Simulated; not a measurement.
# O9BaTa2Bi2, a composed functional: a self-consistent calculation at fixed positions

Program: an electronic-structure code (development build), plane waves with its own PAW datasets. The cell is disordered. It was generated, and needn't be a real material.

## Input

Lengths are in Å, energies in eV and positions fractional. Keys for the starting density, mixing and convergence are left out.

```yaml
crystal:
  lattice:
    - [6.583306, 0.666343, 0.149841]
    - [-0.6115, 5.618336, 0.409124]
    - [0.813946, 0.913175, 5.375953]
  atoms:
    - { symbol: O, position: [0.144385, 0.34625, 0.367389] }
    - { symbol: O, position: [0.19781, 0.387472, 0.739404] }
    - { symbol: Ba, position: [0.237361, 0.780121, 0.966998] }
    - { symbol: Ta, position: [0.740487, 0.888398, 0.929571] }
    - { symbol: Ta, position: [0.851847, 0.354261, 0.08036] }
    - { symbol: O, position: [0.696016, 0.918362, 0.490261] }
    - { symbol: O, position: [0.959069, 0.223753, 0.645768] }
    - { symbol: O, position: [0.752352, 0.375002, 0.522414] }
    - { symbol: O, position: [0.059145, 0.051537, 0.296588] }
    - { symbol: O, position: [0.448268, 0.494405, 0.567146] }
    - { symbol: O, position: [0.246654, 0.242264, 0.040673] }
    - { symbol: O, position: [0.531954, 0.183512, 0.673483] }
    - { symbol: Bi, position: [0.390515, 0.046939, 0.3742] }
    - { symbol: Bi, position: [0.988677, 0.661678, 0.547543] }
kpoints:
  mp_grid: { grid: [3, 3, 4], shift: [0.5, 0.5, 0.5] }
magnetization:
  spin_polarized: false
scf:
  occupations: { method: fermi_dirac, width: 0.0143 }
  lower_state_search: "off"
hamiltonian:
  pseudopotentials: { kind: paw }
  xc: { exchange: { rpbe: 0.62, rpw86: 0.38 }, correlation: lyp }
basis:
  ecutwfc: 420
```

## Result

- Free energy: -55838.8680 eV per cell, -3988.4906 eV per atom (its zero depends on the PAW datasets)
- Energy extrapolated to zero smearing: -55838.8629 eV per cell
- Valence electrons: 120
- k-points at the start of the run: 18
- Spin: not polarised

Electrons near each atom are the smooth valence density's integral over a sphere (radii in Å: O 0.95, Ba 1.40, Ta 1.40, Bi 1.40). The spheres may overlap, only waves up to 11 Å⁻¹ are summed, and the values aren't ionic charges.

| Atom | Electrons |
|---|---|
| O 1 | 5.53 |
| O 2 | 5.48 |
| Ba 3 | 7.51 |
| Ta 4 | 10.87 |
| Ta 5 | 10.75 |
| O 6 | 5.53 |
| O 7 | 5.49 |
| O 8 | 5.47 |
| O 9 | 5.60 |
| O 10 | 5.34 |
| O 11 | 5.50 |
| O 12 | 5.45 |
| Bi 13 | 12.85 |
| Bi 14 | 12.94 |

Long-wave Fourier components of the smooth valence density, as its integral over the cell times exp(-iG·r), in electrons:

| h k l | d, Å | Re | Im |
|---|---|---|---|
| 1 0 0 | 6.496 | 12.7 | -0.78 |
| 0 1 0 | 5.523 | 4.87 | -14.8 |
| 0 0 1 | 5.280 | -17.0 | 2.50 |
| 1 0 1 | 4.546 | -5.00 | 0.32 |
| 0 1 1 | 4.331 | -1.65 | -6.90 |
| 1 -1 0 | 4.312 | -7.19 | 0.56 |
| 1 1 0 | 4.110 | -19.0 | 2.40 |
| 1 1 1 | 3.820 | -11.3 | -4.68 |
| 1 0 -1 | 3.760 | 8.76 | 3.05 |
| 0 1 -1 | 3.450 | 7.72 | 11.3 |
| 1 -1 -1 | 3.420 | 9.52 | 9.03 |
| 1 -1 1 | 3.265 | -3.46 | 9.41 |
| 2 0 0 | 3.248 | -5.05 | 4.82 |
| 2 0 1 | 3.038 | -19.6 | 2.94 |

This state isn't known to be the ground state.
